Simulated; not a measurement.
# CrCaF6, PBE with spin-orbit coupling: a self-consistent calculation at fixed positions

Program: an electronic-structure code (development build), plane waves with its own PAW datasets. The cell matches entry 1525280 of the Crystallography Open Database, at 1.024 times its volume per atom.

## Input

Lengths are in Å, energies in eV and positions fractional. Keys for the starting density, mixing and convergence are left out.

```yaml
crystal:
  lattice:
    - [2.689401, 4.658178, 0.0]
    - [-2.689401, 4.658178, 0.0]
    - [0.0, -3.105452, 4.755512]
  atoms:
    - { symbol: Cr, position: [0.0, 0.0, 0.0], spin: 3, spin_axis: [0.5, 0.86603, 0.0] }
    - { symbol: Ca, position: [0.5, 0.5, 0.5] }
    - { symbol: F, position: [0.22, 0.63, 0.775] }
    - { symbol: F, position: [0.925, 0.22, 0.775] }
    - { symbol: F, position: [0.63, 0.925, 0.775] }
    - { symbol: F, position: [0.78, 0.37, 0.225] }
    - { symbol: F, position: [0.075, 0.78, 0.225] }
    - { symbol: F, position: [0.37, 0.075, 0.225] }
kpoints:
  mp_grid: { grid: [4, 4, 4], shift: [0.0, 0.0, 0.0] }
magnetization:
  noncollinear: true
  spin_orbit: true
scf:
  occupations: { method: fermi_dirac, width: 0.1475 }
hamiltonian:
  pseudopotentials: { kind: paw_fr }
  xc: pbe
basis:
  ecutwfc: 420
```

## Result

- Free energy: -10052.4989 eV per cell, -1256.5624 eV per atom (its zero depends on the PAW datasets)
- Energy extrapolated to zero smearing: -10052.3619 eV per cell
- Valence electrons: 66
- k-points at the start of the run: 36
- Spin: spinor wavefunctions
- Total spin moment of the cell: about (1.0, 1.7, 0.0) μB

Electrons near each atom are the smooth valence density's integral over a sphere (radii in Å: Cr 1.40, Ca 1.40, F 0.96). The spheres may overlap, only waves up to 11 Å⁻¹ are summed, and the values aren't ionic charges. The spin moments are the program's own, under a smooth weight round each atom that overlaps its neighbours', so an atom can show some of a neighbour's spin and they needn't add up to the total.

| Atom | Electrons | Spin moment (x, y, z), μB |
|---|---|---|
| Cr 1 | 14.13 | 0.92, 1.59, 0.00 |
| Ca 2 | 8.45 | 0.00, 0.00, 0.00 |
| F 3 | 6.68 | 0.05, 0.09, 0.00 |
| F 4 | 6.68 | 0.05, 0.09, 0.00 |
| F 5 | 6.68 | 0.05, 0.09, 0.00 |
| F 6 | 6.68 | 0.05, 0.09, 0.00 |
| F 7 | 6.68 | 0.05, 0.09, 0.00 |
| F 8 | 6.68 | 0.05, 0.09, 0.00 |

Long-wave Fourier components of the smooth valence density, as its integral over the cell times exp(-iG·r), in electrons:

| h k l | d, Å | Re | Im |
|---|---|---|---|
| 0 0 1 | 4.755 | 9.90 | 0.00 |
| 0 1 0 | 4.428 | 8.80 | 0.00 |
| 1 0 0 | 4.428 | 8.80 | 0.00 |
| 1 1 -1 | 4.428 | 8.80 | 0.00 |
| 0 1 -1 | 3.900 | 20.2 | 0.00 |
| 1 0 -1 | 3.900 | 20.2 | 0.00 |
| 1 1 0 | 3.900 | 20.2 | 0.00 |
| 0 1 1 | 2.832 | 12.6 | 0.00 |
| 1 0 1 | 2.832 | 12.6 | 0.00 |
| 1 1 -2 | 2.832 | 12.6 | 0.00 |
| 1 -1 0 | 2.689 | -0.77 | 0.00 |
| 1 2 -1 | 2.689 | -0.77 | 0.00 |
| 2 1 -1 | 2.689 | -0.77 | 0.00 |
| 0 1 -2 | 2.433 | 0.19 | 0.00 |

This state isn't known to be the ground state.
